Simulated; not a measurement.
# Au2Nd2O2, r2SCAN: a self-consistent calculation at fixed positions

Program: an electronic-structure code (development build), plane waves with its own PAW datasets. The cell is a known structure type with other elements put in, at an estimated volume. It was generated, and needn't be a real material.

## Input

Lengths are in Å, energies in eV and positions fractional. Keys for the starting density, mixing and convergence are left out.

```yaml
crystal:
  lattice:
    - [3.558712, 0.0, 0.0]
    - [0.0, 3.558712, 0.0]
    - [0.0, 0.0, 8.391859]
  atoms:
    - { symbol: Au, position: [0.0, 0.5, 0.68] }
    - { symbol: Au, position: [0.5, 0.0, 0.32] }
    - { symbol: Nd, position: [0.0, 0.5, 0.125] }
    - { symbol: Nd, position: [0.5, 0.0, 0.875] }
    - { symbol: O, position: [0.0, 0.0, 0.0] }
    - { symbol: O, position: [0.5, 0.5, 0.0] }
kpoints:
  mp_grid: { grid: [5, 5, 2], shift: [0.0, 0.0, 0.0] }
magnetization:
  spin_polarized: false
scf:
  occupations: { method: fermi_dirac, width: 0.0234 }
  lower_state_search: "off"
hamiltonian:
  pseudopotentials: { kind: paw }
  xc: r2scan
basis:
  ecutwfc: 500
```

## Result

- Free energy: -42153.2610 eV per cell, -7025.5435 eV per atom (its zero depends on the PAW datasets)
- Energy extrapolated to zero smearing: -42153.2424 eV per cell
- Valence electrons: 78
- k-points at the start of the run: 12
- Spin: not polarised

Electrons near each atom are the smooth valence density's integral over a sphere (radii in Å: Au 1.40, Nd 1.40, O 0.95). The spheres may overlap, only waves up to 11 Å⁻¹ are summed, and the values aren't ionic charges.

| Atom | Electrons |
|---|---|
| Au 1 | 17.86 |
| Au 2 | 17.86 |
| Nd 3 | 12.28 |
| Nd 4 | 12.28 |
| O 5 | 6.03 |
| O 6 | 6.03 |

Long-wave Fourier components of the smooth valence density, as its integral over the cell times exp(-iG·r), in electrons:

| h k l | d, Å | Re | Im |
|---|---|---|---|
| 0 0 1 | 8.392 | 14.0 | 0.00 |
| 0 0 2 | 4.196 | -8.41 | 0.00 |
| 0 1 1 | 3.276 | 0.00 | -12.7 |
| 0 1 -1 | 3.276 | 0.00 | 12.7 |
| 1 0 1 | 3.276 | 0.00 | 12.7 |
| 1 0 -1 | 3.276 | 0.00 | -12.7 |
| 0 0 3 | 2.797 | 21.4 | 0.00 |
| 0 1 2 | 2.714 | 0.00 | 27.8 |
| 0 1 -2 | 2.714 | 0.00 | -27.8 |
| 1 0 2 | 2.714 | 0.00 | -27.8 |
| 1 0 -2 | 2.714 | 0.00 | 27.8 |
| 1 1 0 | 2.516 | -21.8 | 0.00 |
| 1 -1 0 | 2.516 | -21.8 | 0.00 |
| 1 1 1 | 2.410 | 8.83 | 0.00 |

A later search on this cell and these settings reached a state 18 meV per atom lower, so the state above isn't the ground state.
